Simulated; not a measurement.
# Ba2TiKF6, a composed functional: a self-consistent calculation at fixed positions

Program: an electronic-structure code (development build), plane waves with its own PAW datasets. The cell is a known structure type with other elements put in, then strained and with its atoms displaced. It was generated, and needn't be a real material.

## Input

Lengths are in Å, energies in eV and positions fractional. Keys for the starting density, mixing and convergence are left out.

```yaml
crystal:
  lattice:
    - [0.194854, 4.47472, 4.540207]
    - [4.566248, 0.13184, 4.603222]
    - [4.727081, 4.698567, -0.028992]
  atoms:
    - { symbol: Ba, position: [0.248637, 0.261469, 0.254507] }
    - { symbol: Ba, position: [0.73878, 0.755786, 0.748723] }
    - { symbol: Ti, position: [0.996927, 0.990307, 0.013271] }
    - { symbol: K, position: [0.514944, 0.493366, 0.486754] }
    - { symbol: F, position: [0.791878, 0.207715, 0.216032] }
    - { symbol: F, position: [0.222396, 0.784814, 0.203448] }
    - { symbol: F, position: [0.232443, 0.778288, 0.789141] }
    - { symbol: F, position: [0.776725, 0.21308, 0.779635] }
    - { symbol: F, position: [0.224593, 0.215494, 0.784127] }
    - { symbol: F, position: [0.798273, 0.766318, 0.207118] }
kpoints:
  mp_grid: { grid: [4, 4, 4], shift: [0.0, 0.0, 0.0] }
magnetization:
  spin_polarized: false
scf:
  occupations: { method: fermi_dirac }
  lower_state_search: "off"
hamiltonian:
  pseudopotentials: { kind: paw }
  xc: { exchange: r2scan, correlation: pbe }
basis:
  ecutwfc: 500
```

## Result

- Free energy: -20845.6430 eV per cell, -2084.5643 eV per atom (its zero depends on the PAW datasets)
- Energy extrapolated to zero smearing: -20845.4541 eV per cell
- Valence electrons: 83
- k-points at the start of the run: 36
- Spin: not polarised

Electrons near each atom are the smooth valence density's integral over a sphere (radii in Å: Ba 1.40, Ti 1.40, K 1.40, F 0.96). The spheres may overlap, only waves up to 11 Å⁻¹ are summed, and the values aren't ionic charges.

| Atom | Electrons |
|---|---|
| Ba 1 | 7.34 |
| Ba 2 | 7.34 |
| Ti 3 | 11.80 |
| K 4 | 7.92 |
| F 5 | 6.78 |
| F 6 | 6.79 |
| F 7 | 6.76 |
| F 8 | 6.75 |
| F 9 | 6.74 |
| F 10 | 6.77 |

Long-wave Fourier components of the smooth valence density, as its integral over the cell times exp(-iG·r), in electrons:

| h k l | d, Å | Re | Im |
|---|---|---|---|
| 0 0 1 | 5.414 | 11.7 | -1.17 |
| 1 1 1 | 5.369 | 11.4 | -0.25 |
| 0 1 0 | 5.162 | 10.3 | 0.53 |
| 1 0 0 | 5.067 | 9.89 | 0.43 |
| 1 1 0 | 4.585 | 17.9 | 0.44 |
| 0 1 1 | 4.539 | 18.2 | 2.91 |
| 1 0 1 | 4.510 | 18.0 | -3.41 |
| 1 1 2 | 3.332 | 12.2 | -0.41 |
| 0 1 -1 | 3.249 | 11.4 | 1.39 |
| 1 2 1 | 3.240 | 11.1 | 0.30 |
| 1 0 -1 | 3.212 | 11.3 | 1.29 |
| 2 1 1 | 3.183 | 10.4 | -1.60 |
| 1 -1 0 | 3.080 | 10.1 | -0.50 |
| 1 2 2 | 2.800 | -2.55 | -0.40 |

This state isn't known to be the ground state.
